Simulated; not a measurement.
# S8Yb, r2SCAN: a self-consistent calculation at fixed positions

Program: an electronic-structure code (development build), plane waves with its own PAW datasets. The system is an isolated atom, molecule or cluster in a periodic box.

## Input

Lengths are in Å, energies in eV and positions fractional. Keys for the starting density, mixing and convergence are left out.

```yaml
crystal:
  lattice:
    - [16.018756, 0.0, 0.0]
    - [0.0, 16.105972, 0.0]
    - [0.0, 0.0, 16.117869]
  atoms:
    - { symbol: S, position: [0.442863497, 0.355453213, 0.530251618] }
    - { symbol: S, position: [0.410361801, 0.428895044, 0.360382539] }
    - { symbol: S, position: [0.642611491, 0.393083597, 0.540908726] }
    - { symbol: S, position: [0.610805382, 0.478548387, 0.35519084] }
    - { symbol: S, position: [0.382121003, 0.52198961, 0.638356872] }
    - { symbol: S, position: [0.357388509, 0.601030518, 0.448750388] }
    - { symbol: S, position: [0.583954774, 0.567180831, 0.64480916] }
    - { symbol: S, position: [0.549536358, 0.644546787, 0.462436435] }
    - { symbol: Yb, position: [0.501356694, 0.499285261, 0.503094544], spin: 1 }
kpoints:
  mp_grid: { grid: [1, 1, 1], shift: [0.0, 0.0, 0.0] }
magnetization:
  spin_polarized: true
scf:
  occupations: { method: fermi_dirac, width: 0.0905 }
hamiltonian:
  pseudopotentials: { kind: paw }
  xc: r2scan
basis:
  ecutwfc: 500
```

## Result

- Free energy: -21041.9397 eV per cell, -2337.9933 eV per atom (its zero depends on the PAW datasets)
- Energy extrapolated to zero smearing: -21041.9249 eV per cell
- Valence electrons: 72
- k-points at the start of the run: 1
- Spin: collinear
- Total spin moment of the cell: about -10.0 μB

Electrons near each atom are the smooth valence density's integral over a sphere (radii in Å: S 1.32, Yb 1.40). The spheres may overlap, only waves up to 11 Å⁻¹ are summed, and the values aren't ionic charges. The spin moments are the program's own, from other spheres that don't overlap.

| Atom | Electrons | Spin moment, μB |
|---|---|---|
| S 1 | 4.93 | 0.07 |
| S 2 | 4.79 | -1.11 |
| S 3 | 4.80 | -1.30 |
| S 4 | 4.78 | -1.44 |
| S 5 | 4.79 | -1.36 |
| S 6 | 4.79 | -1.41 |
| S 7 | 4.81 | -1.33 |
| S 8 | 4.94 | -0.94 |
| Yb 9 | 21.96 | 0.67 |

Long-wave Fourier components of the smooth valence density, as its integral over the cell times exp(-iG·r), in electrons:

| h k l | d, Å | Re | Im |
|---|---|---|---|
| 0 0 1 | 16.118 | -60.7 | -0.20 |
| 0 1 0 | 16.106 | -62.0 | -0.38 |
| 1 0 0 | 16.019 | -60.5 | -0.42 |
| 0 1 1 | 11.393 | 50.9 | 0.46 |
| 0 1 -1 | 11.393 | 53.0 | 0.46 |
| 1 0 1 | 11.362 | 51.1 | 0.51 |
| 1 0 -1 | 11.362 | 52.2 | 0.31 |
| 1 1 0 | 11.358 | 53.3 | 0.56 |
| 1 -1 0 | 11.358 | 51.4 | 0.18 |
| 1 1 1 | 9.284 | -44.9 | -0.58 |
| 1 1 -1 | 9.284 | -46.8 | -0.71 |
| 1 -1 1 | 9.284 | -44.4 | -0.02 |
| 1 -1 -1 | 9.284 | -42.2 | -0.20 |
| 0 0 2 | 8.059 | 36.4 | 0.20 |

This state isn't known to be the ground state.
